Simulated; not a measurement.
# EuPd3B, a composed functional: a self-consistent calculation at fixed positions

Program: an electronic-structure code (development build), plane waves with its own PAW datasets. The cell matches entry 1511115 of the Crystallography Open Database, at 1.018 times its volume per atom.

## Input

Lengths are in Å, energies in eV and positions fractional. Keys for the starting density, mixing and convergence are left out.

```yaml
crystal:
  lattice:
    - [4.220435, 0.0, 0.0]
    - [0.0, 4.220435, 0.0]
    - [0.0, 0.0, 4.220435]
  atoms:
    - { symbol: Eu, position: [0.0, 0.0, 0.0] }
    - { symbol: Pd, position: [0.0, 0.5, 0.5] }
    - { symbol: Pd, position: [0.5, 0.0, 0.5] }
    - { symbol: Pd, position: [0.5, 0.5, 0.0] }
    - { symbol: B, position: [0.5, 0.5, 0.5] }
kpoints:
  mp_grid: { grid: [4, 4, 4], shift: [0.5, 0.5, 0.5] }
magnetization:
  spin_polarized: false
scf:
  occupations: { method: fermi_dirac }
  lower_state_search: standard
hamiltonian:
  pseudopotentials: { kind: paw }
  xc: { exchange: r2scan, correlation: pbe }
basis:
  ecutwfc: 500
```

## Result

- Free energy: -29886.8723 eV per cell, -5977.3745 eV per atom (its zero depends on the PAW datasets)
- Energy extrapolated to zero smearing: -29886.7773 eV per cell
- Valence electrons: 74
- k-points at the start of the run: 32 (the crystal's symmetry wasn't imposed)
- Spin: not polarised

Electrons near each atom are the smooth valence density's integral over a sphere (radii in Å: Eu 1.40, Pd 1.40, B 1.15). The spheres may overlap, only waves up to 11 Å⁻¹ are summed, and the values aren't ionic charges.

| Atom | Electrons |
|---|---|
| Eu 1 | 14.82 |
| Pd 2 | 17.61 |
| Pd 3 | 17.61 |
| Pd 4 | 17.61 |
| B 5 | 3.27 |

Long-wave Fourier components of the smooth valence density, as its integral over the cell times exp(-iG·r), in electrons:

| h k l | d, Å | Re | Im |
|---|---|---|---|
| 0 0 1 | 4.220 | -4.07 | 0.00 |
| 0 1 0 | 4.220 | -4.07 | 0.00 |
| 1 0 0 | 4.220 | -4.07 | 0.00 |
| 0 1 1 | 2.984 | -0.77 | 0.00 |
| 0 1 -1 | 2.984 | -0.77 | 0.00 |
| 1 0 1 | 2.984 | -0.77 | 0.00 |
| 1 0 -1 | 2.984 | -0.77 | 0.00 |
| 1 1 0 | 2.984 | -0.77 | 0.00 |
| 1 -1 0 | 2.984 | -0.77 | 0.00 |
| 1 1 1 | 2.437 | 35.5 | 0.00 |
| 1 1 -1 | 2.437 | 35.5 | 0.00 |
| 1 -1 1 | 2.437 | 35.5 | 0.00 |
| 1 -1 -1 | 2.437 | 35.5 | 0.00 |
| 0 0 2 | 2.110 | 30.9 | 0.00 |

This state isn't known to be the ground state.
